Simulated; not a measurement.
# GdCo2B2, PBE: a self-consistent calculation at fixed positions

Program: an electronic-structure code (development build), plane waves with its own PAW datasets. The cell is strained, with displaced atoms. It was generated, and needn't be a real material.

## Input

Lengths are in Å, energies in eV and positions fractional. Keys for the starting density, mixing and convergence are left out.

```yaml
crystal:
  lattice:
    - [0.002424, 3.692745, 0.003525]
    - [3.687518, 0.002424, 0.00153]
    - [1.842964, 1.842958, -4.840426]
  atoms:
    - { symbol: Gd, position: [0.982934, 0.993365, 0.004705] }
    - { symbol: Co, position: [0.738387, 0.239893, 0.505287] }
    - { symbol: Co, position: [0.23802, 0.746963, 0.504056] }
    - { symbol: B, position: [0.379008, 0.381713, 0.255199] }
    - { symbol: B, position: [0.616228, 0.622503, 0.746969] }
kpoints:
  mp_grid: { grid: [5, 5, 4], shift: [0.5, 0.0, 0.0] }
magnetization:
  spin_polarized: false
scf:
  occupations: { method: gaussian, width: 0.1242 }
  lower_state_search: "off"
hamiltonian:
  pseudopotentials: { kind: paw }
  xc: pbe
basis:
  ecutwfc: 420
```

## Result

- Free energy: -19890.5248 eV per cell, -3978.1050 eV per atom (its zero depends on the PAW datasets)
- Energy extrapolated to zero smearing: -19890.3648 eV per cell
- Valence electrons: 58
- k-points at the start of the run: 51
- Spin: not polarised

Electrons near each atom are the smooth valence density's integral over a sphere (radii in Å: Gd 1.40, Co 1.39, B 1.15). The spheres may overlap, only waves up to 11 Å⁻¹ are summed, and the values aren't ionic charges.

| Atom | Electrons |
|---|---|
| Gd 1 | 15.90 |
| Co 2 | 16.99 |
| Co 3 | 16.99 |
| B 4 | 2.62 |
| B 5 | 2.63 |

Long-wave Fourier components of the smooth valence density, as its integral over the cell times exp(-iG·r), in electrons:

| h k l | d, Å | Re | Im |
|---|---|---|---|
| 0 0 1 | 4.843 | -15.9 | 0.46 |
| 1 0 0 | 3.453 | 9.27 | 1.23 |
| 1 0 1 | 3.448 | 9.40 | 0.90 |
| 0 1 0 | 3.447 | 9.92 | 0.55 |
| 0 1 1 | 3.445 | 9.04 | 0.18 |
| 1 1 1 | 2.611 | -12.0 | -0.93 |
| 1 -1 0 | 2.608 | -12.0 | -0.10 |
| 1 0 -1 | 2.433 | 9.74 | 1.19 |
| 0 1 -1 | 2.430 | 9.16 | 0.56 |
| 1 0 2 | 2.428 | 10.0 | 0.41 |
| 0 1 2 | 2.428 | 10.2 | -0.19 |
| 0 0 2 | 2.421 | 28.7 | -1.77 |
| 1 1 0 | 2.300 | 29.1 | 3.64 |
| 1 -1 -1 | 2.297 | 29.1 | 2.07 |

This state isn't known to be the ground state.
